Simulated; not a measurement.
# ZrCs2Cl6, PBE: a self-consistent calculation at fixed positions

Program: an electronic-structure code (development build), plane waves with its own PAW datasets. The cell is strained, with displaced atoms. It was generated, and needn't be a real material.

## Input

Lengths are in Å, energies in eV and positions fractional. Keys for the starting density, mixing and convergence are left out.

```yaml
crystal:
  lattice:
    - [0.018718, 5.00754, 5.315121]
    - [5.321047, -0.158659, 5.492498]
    - [5.041838, 4.905708, 0.12055]
  atoms:
    - { symbol: Zr, position: [0.015969, 0.012444, 0.972511] }
    - { symbol: Cs, position: [0.239586, 0.263196, 0.250314] }
    - { symbol: Cs, position: [0.776507, 0.745578, 0.736571] }
    - { symbol: Cl, position: [0.770601, 0.24622, 0.227352] }
    - { symbol: Cl, position: [0.247323, 0.784913, 0.222226] }
    - { symbol: Cl, position: [0.241836, 0.773503, 0.756991] }
    - { symbol: Cl, position: [0.755642, 0.221949, 0.776662] }
    - { symbol: Cl, position: [0.228263, 0.250077, 0.75392] }
    - { symbol: Cl, position: [0.740688, 0.768848, 0.23766] }
kpoints:
  mp_grid: { grid: [3, 3, 3], shift: [0.5, 0.5, 0.5] }
magnetization:
  spin_polarized: false
scf:
  occupations: { method: fermi_dirac }
  lower_state_search: "off"
hamiltonian:
  pseudopotentials: { kind: paw }
  xc: pbe
basis:
  ecutwfc: 420
```

## Result

- Free energy: -22019.9319 eV per cell, -2446.6591 eV per atom (its zero depends on the PAW datasets)
- Energy extrapolated to zero smearing: -22019.9319 eV per cell
- Valence electrons: 72
- k-points at the start of the run: 14
- Spin: not polarised

Electrons near each atom are the smooth valence density's integral over a sphere (radii in Å: Zr 1.40, Cs 1.40, Cl 1.28). The spheres may overlap, only waves up to 11 Å⁻¹ are summed, and the values aren't ionic charges.

| Atom | Electrons |
|---|---|
| Zr 1 | 10.11 |
| Cs 2 | 6.69 |
| Cs 3 | 6.69 |
| Cl 4 | 6.24 |
| Cl 5 | 6.26 |
| Cl 6 | 6.28 |
| Cl 7 | 6.30 |
| Cl 8 | 6.27 |
| Cl 9 | 6.20 |

Long-wave Fourier components of the smooth valence density, as the integral over the cell of the density times exp(-iG·r), in electrons:

| h k l | d, Å | Re | Im |
|---|---|---|---|
| 0 1 0 | 6.216 | 13.0 | -0.83 |
| 1 1 1 | 5.959 | 10.9 | -0.07 |
| 1 0 0 | 5.949 | 12.8 | -0.89 |
| 0 0 1 | 5.786 | 12.4 | 1.49 |
| 1 1 0 | 5.337 | 8.01 | -2.62 |
| 0 1 1 | 5.161 | 8.49 | 0.26 |
| 1 0 1 | 5.031 | 8.45 | 2.31 |
| 1 2 1 | 3.819 | 6.82 | -0.65 |
| 1 -1 0 | 3.697 | 6.75 | 0.73 |
| 0 1 -1 | 3.677 | 6.95 | -2.39 |
| 2 1 1 | 3.645 | 6.40 | -3.40 |
| 1 0 -1 | 3.610 | 6.12 | -2.65 |
| 1 1 2 | 3.515 | 6.31 | 2.19 |
| 1 2 0 | 3.266 | 8.32 | -1.90 |

This state isn't known to be the ground state.
